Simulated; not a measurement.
# Au8In4Rb2, a composed functional: a self-consistent calculation at fixed positions

Program: an electronic-structure code (development build), plane waves with its own PAW datasets. The cell is a known structure type with other elements put in, at an estimated volume, with no exact symmetry. It was generated, and needn't be a real material.

## Input

Lengths are in Å, energies in eV and positions fractional. Keys for the starting density, mixing and convergence are left out.

```yaml
crystal:
  lattice:
    - [-4.50424953, 4.48922749, 4.18318878]
    - [4.46481035, -4.47677663, 4.1277793]
    - [4.49180364, 4.46433074, -4.16989413]
  atoms:
    - { symbol: Au, position: [0.999051, 0.548414, 0.8422] }
    - { symbol: Au, position: [0.416711, 0.610148, 0.478045] }
    - { symbol: Au, position: [0.660394, 0.164916, 0.198197] }
    - { symbol: Au, position: [0.232012, 0.025779, 0.518641] }
    - { symbol: Au, position: [0.508754, 0.290548, 0.527705] }
    - { symbol: Au, position: [0.048106, 0.500313, 0.230806] }
    - { symbol: Au, position: [0.790728, 0.966025, 0.464549] }
    - { symbol: Au, position: [0.263543, 0.785317, 0.800507] }
    - { symbol: In, position: [0.687812, 0.126968, 0.759372] }
    - { symbol: In, position: [0.14701, 0.35299, 0.448603] }
    - { symbol: In, position: [0.307851, 0.841288, 0.233044] }
    - { symbol: In, position: [0.867951, 0.644193, 0.509274] }
    - { symbol: Rb, position: [0.282187, 0.25847, 0.993462] }
    - { symbol: Rb, position: [0.699653, 0.745169, 0.980585] }
kpoints:
  mp_grid: { grid: [3, 3, 3], shift: [0.5, 0.5, 0.5] }
magnetization:
  spin_polarized: false
scf:
  occupations: { method: fermi_dirac }
  lower_state_search: "off"
hamiltonian:
  pseudopotentials: { kind: paw }
  xc: { exchange: { slater: 0.29, b88: 0.71 }, correlation: pbe }
basis:
  ecutwfc: 420
```

## Result

- Free energy: -133239.3261 eV per cell, -9517.0947 eV per atom (its zero depends on the PAW datasets)
- Energy extrapolated to zero smearing: -133239.2278 eV per cell
- Valence electrons: 222
- k-points at the start of the run: 14
- Spin: not polarised

Electrons near each atom are the smooth valence density's integral over a sphere (radii in Å: Au 1.40, In 1.40, Rb 1.40). The spheres may overlap, only waves up to 11 Å⁻¹ are summed, and the values aren't ionic charges.

| Atom | Electrons |
|---|---|
| Au 1 | 18.13 |
| Au 2 | 18.39 |
| Au 3 | 17.75 |
| Au 4 | 18.21 |
| Au 5 | 18.22 |
| Au 6 | 18.17 |
| Au 7 | 17.79 |
| Au 8 | 18.08 |
| In 9 | 11.45 |
| In 10 | 12.34 |
| In 11 | 11.68 |
| In 12 | 11.47 |
| Rb 13 | 7.49 |
| Rb 14 | 7.50 |

Long-wave Fourier components of the smooth valence density, as its integral over the cell times exp(-iG·r), in electrons:

| h k l | d, Å | Re | Im |
|---|---|---|---|
| 1 -1 0 | 6.341 | -46.9 | -2.32 |
| 0 0 1 | 6.323 | -50.3 | -5.42 |
| 1 0 -1 | 6.121 | 10.4 | 5.02 |
| 1 0 0 | 6.100 | -0.39 | -16.2 |
| 0 1 -1 | 6.082 | 6.03 | 6.52 |
| 0 1 0 | 6.064 | -5.05 | 3.55 |
| 1 -1 -1 | 4.478 | -48.9 | -1.24 |
| 1 -1 1 | 4.477 | -15.4 | 2.37 |
| 1 1 -1 | 4.155 | -16.6 | -14.3 |
| 2 -1 -1 | 3.625 | -8.01 | 8.38 |
| 2 -1 0 | 3.620 | -27.3 | 7.37 |
| 1 0 -2 | 3.615 | -25.5 | -18.7 |
| 0 1 -2 | 3.606 | 22.1 | 6.59 |
| 1 0 1 | 3.602 | 16.1 | 6.31 |

This state isn't known to be the ground state.
